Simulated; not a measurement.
# In5CoHo, PBE: a self-consistent calculation at fixed positions

Program: an electronic-structure code (development build), plane waves with its own PAW datasets. The cell matches entry 1524639 of the Crystallography Open Database, at 1.008 times its volume per atom.

## Input

Lengths are in Å, energies in eV and positions fractional. Keys for the starting density, mixing and convergence are left out.

```yaml
crystal:
  lattice:
    - [4.55919341, 0.0, 0.0]
    - [0.0, 4.55919341, 0.0]
    - [0.0, 0.0, 7.43087362]
  atoms:
    - { symbol: In, position: [0.0, 0.5, 0.3051] }
    - { symbol: In, position: [0.5, 0.0, 0.3051] }
    - { symbol: In, position: [0.0, 0.5, 0.6949] }
    - { symbol: In, position: [0.5, 0.0, 0.6949] }
    - { symbol: Co, position: [0.0, 0.0, 0.5] }
    - { symbol: In, position: [0.5, 0.5, 0.0] }
    - { symbol: Ho, position: [0.0, 0.0, 0.0] }
kpoints:
  mp_grid: { grid: [4, 4, 3], shift: [0.5, 0.5, 0.0] }
magnetization:
  spin_polarized: true
scf:
  occupations: { method: fermi_dirac }
hamiltonian:
  pseudopotentials: { kind: paw }
  xc: pbe
basis:
  ecutwfc: 420
```

## Result

- Free energy: -44436.5304 eV per cell, -6348.0758 eV per atom (its zero depends on the PAW datasets)
- Energy extrapolated to zero smearing: -44436.4381 eV per cell
- Valence electrons: 103
- k-points at the start of the run: 24 (the crystal's symmetry wasn't imposed)
- Spin: collinear
- Total spin moment of the cell: about 3.5 μB

Electrons near each atom are the smooth valence density's integral over a sphere (radii in Å: In 1.40, Co 1.39, Ho 1.40). The spheres may overlap, only waves up to 11 Å⁻¹ are summed, and the values aren't ionic charges. The spin moments are the program's own, from other spheres that don't overlap.

| Atom | Electrons | Spin moment, μB |
|---|---|---|
| In 1 | 11.54 | -0.01 |
| In 2 | 11.54 | -0.01 |
| In 3 | 11.54 | -0.01 |
| In 4 | 11.54 | -0.01 |
| Co 5 | 16.65 | 0.01 |
| In 6 | 11.52 | -0.02 |
| Ho 7 | 18.96 | 3.50 |

Long-wave Fourier components of the smooth valence density, as its integral over the cell times exp(-iG·r), in electrons:

| h k l | d, Å | Re | Im |
|---|---|---|---|
| 0 0 1 | 7.431 | -1.10 | 0.00 |
| 0 1 0 | 4.559 | 21.8 | 0.00 |
| 1 0 0 | 4.559 | 21.8 | 0.00 |
| 0 1 1 | 3.886 | -7.63 | 0.00 |
| 0 1 -1 | 3.886 | -7.63 | 0.00 |
| 1 0 1 | 3.886 | -7.63 | 0.00 |
| 1 0 -1 | 3.886 | -7.63 | 0.00 |
| 0 0 2 | 3.715 | 10.9 | 0.00 |
| 1 1 0 | 3.224 | 3.09 | 0.00 |
| 1 -1 0 | 3.224 | 3.09 | 0.00 |
| 1 1 1 | 2.958 | 18.4 | 0.00 |
| 1 1 -1 | 2.958 | 18.4 | 0.00 |
| 1 -1 1 | 2.958 | 18.4 | 0.00 |
| 1 -1 -1 | 2.958 | 18.4 | 0.00 |

This state isn't known to be the ground state. An open f shell has many self-consistent states, and a run often ends in a higher one.
